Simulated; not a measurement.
# CeN, PBE: a self-consistent calculation at fixed positions

Program: an electronic-structure code (development build), plane waves with its own PAW datasets. The cell is a known structure type with other elements put in, then strained and with its atoms displaced. It was generated, and needn't be a real material.

## Input

Lengths are in Å, energies in eV and positions fractional. Keys for the starting density, mixing and convergence are left out.

```yaml
crystal:
  lattice:
    - [-0.038993, 2.630185, 2.647746]
    - [2.670495, -0.031508, 2.640261]
    - [2.669374, 2.621578, -0.030387]
  atoms:
    - { symbol: Ce, position: [0.975022, 0.014287, 0.039003] }
    - { symbol: "N", position: [0.517055, 0.464513, 0.49406] }
kpoints:
  mp_grid: { grid: [6, 6, 6], shift: [0.0, 0.0, 0.0] }
magnetization:
  spin_polarized: false
scf:
  occupations: { method: fermi_dirac }
  lower_state_search: "off"
hamiltonian:
  pseudopotentials: { kind: paw }
  xc: pbe
basis:
  ecutwfc: 420
```

## Result

- Free energy: -6962.2304 eV per cell, -3481.1152 eV per atom (its zero depends on the PAW datasets)
- Energy extrapolated to zero smearing: -6962.1481 eV per cell
- Valence electrons: 17
- k-points at the start of the run: 112
- Spin: not polarised

Electrons near each atom are the smooth valence density's integral over a sphere (radii in Å: Ce 1.40, N 1.02). The spheres may overlap, only waves up to 11 Å⁻¹ are summed, and the values aren't ionic charges.

| Atom | Electrons |
|---|---|
| Ce 1 | 9.30 |
| N 2 | 4.67 |

Long-wave Fourier components of the smooth valence density, as its integral over the cell times exp(-iG·r), in electrons:

| h k l | d, Å | Re | Im |
|---|---|---|---|
| 1 0 0 | 3.096 | 1.20 | 1.14 |
| 0 1 0 | 3.085 | 1.29 | -1.23 |
| 0 0 1 | 3.083 | 1.08 | -1.30 |
| 1 1 1 | 3.036 | 1.12 | -1.37 |
| 0 1 1 | 2.689 | 6.55 | -0.38 |
| 1 1 0 | 2.659 | 6.70 | 0.60 |
| 1 0 1 | 2.641 | 6.63 | -0.53 |
| 1 0 -1 | 1.904 | 2.85 | 0.19 |
| 1 -1 0 | 1.899 | 2.80 | -0.30 |
| 0 1 -1 | 1.882 | 2.81 | 0.49 |
| 1 2 1 | 1.877 | 2.65 | 0.36 |
| 1 1 2 | 1.870 | 2.65 | -0.10 |
| 2 1 1 | 1.866 | 2.76 | 0.06 |
| 1 -1 -1 | 1.629 | -0.90 | 0.57 |

This state isn't known to be the ground state.
